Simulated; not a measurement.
# Au6S5Cs4, a composed functional: a self-consistent calculation at fixed positions

Program: an electronic-structure code (development build), plane waves with its own PAW datasets. The cell is a slab in vacuum. It was generated, and needn't be a real material.

## Input

Lengths are in Å, energies in eV and positions fractional. Keys for the starting density, mixing and convergence are left out.

```yaml
crystal:
  lattice:
    - [5.258118, 0.0, 0.0]
    - [0.078551, 9.748034, 0.0]
    - [0.0, 0.0, 16.817451]
  atoms:
    - { symbol: Au, position: [0.092012, 0.765025, 0.315995] }
    - { symbol: Au, position: [0.08763, 0.025083, 0.187467] }
    - { symbol: Au, position: [0.081178, 0.074406, 0.375558] }
    - { symbol: Au, position: [0.083403, 0.504888, 0.22912] }
    - { symbol: Au, position: [0.079775, 0.589071, 0.04331] }
    - { symbol: Au, position: [0.072067, 0.269131, 0.097815] }
    - { symbol: S, position: [0.307766, 0.569766, 0.33538] }
    - { symbol: S, position: [0.305151, 0.069234, 0.07804] }
    - { symbol: S, position: [0.31897, 0.200877, 0.459178] }
    - { symbol: Cs, position: [0.857383, 0.453196, 0.457073] }
    - { symbol: Cs, position: [0.555772, 0.846849, 0.461262] }
    - { symbol: Cs, position: [0.556343, 0.755633, 0.157323] }
    - { symbol: Cs, position: [0.547231, 0.251695, 0.256214] }
    - { symbol: S, position: [0.842871, 0.458518, 0.123987] }
    - { symbol: S, position: [0.849777, 0.958297, 0.29125] }
kpoints:
  mp_grid: { grid: [4, 2, 1], shift: [0.5, 0.5, 0.0] }
magnetization:
  spin_polarized: false
scf:
  occupations: { method: fermi_dirac, width: 0.108 }
  lower_state_search: "off"
hamiltonian:
  pseudopotentials: { kind: paw }
  xc: { exchange: { rpw86: 0.39, rpbe: 0.61 }, correlation: pbesol }
basis:
  ecutwfc: 420
```

## Result

- Free energy: -106631.7840 eV per cell, -7108.7856 eV per atom (its zero depends on the PAW datasets)
- Energy extrapolated to zero smearing: -106631.7005 eV per cell
- Valence electrons: 180
- k-points at the start of the run: 4
- Spin: not polarised

Electrons near each atom are the smooth valence density's integral over a sphere (radii in Å: Au 1.40, S 1.32, Cs 1.40). The spheres may overlap, only waves up to 11 Å⁻¹ are summed, and the values aren't ionic charges.

| Atom | Electrons |
|---|---|
| Au 1 | 18.06 |
| Au 2 | 18.13 |
| Au 3 | 18.11 |
| Au 4 | 18.12 |
| Au 5 | 17.81 |
| Au 6 | 18.00 |
| S 7 | 5.63 |
| S 8 | 5.50 |
| S 9 | 5.34 |
| Cs 10 | 6.68 |
| Cs 11 | 6.68 |
| Cs 12 | 6.71 |
| Cs 13 | 6.71 |
| S 14 | 5.76 |
| S 15 | 5.84 |

Long-wave Fourier components of the smooth valence density, as the integral over the cell of the density times exp(-iG·r), in electrons:

| h k l | d, Å | Re | Im |
|---|---|---|---|
| 0 0 1 | 16.817 | 9.12 | -121 |
| 0 1 0 | 9.748 | -0.71 | -2.35 |
| 0 1 1 | 8.434 | -20.0 | -11.7 |
| 0 1 -1 | 8.434 | -21.2 | -1.32 |
| 0 0 2 | 8.409 | -17.1 | -10.6 |
| 0 1 2 | 6.367 | -25.4 | 7.82 |
| 0 1 -2 | 6.367 | 6.31 | -25.1 |
| 0 0 3 | 5.606 | -0.24 | -25.0 |
| 1 0 0 | 5.258 | 70.1 | -42.8 |
| 1 0 1 | 5.018 | -12.1 | -59.9 |
| 1 0 -1 | 5.018 | 48.6 | 41.8 |
| 0 2 0 | 4.874 | 17.1 | -22.1 |
| 0 1 3 | 4.860 | -19.4 | 16.1 |
| 0 1 -3 | 4.860 | 12.9 | 23.2 |

This state isn't known to be the ground state.
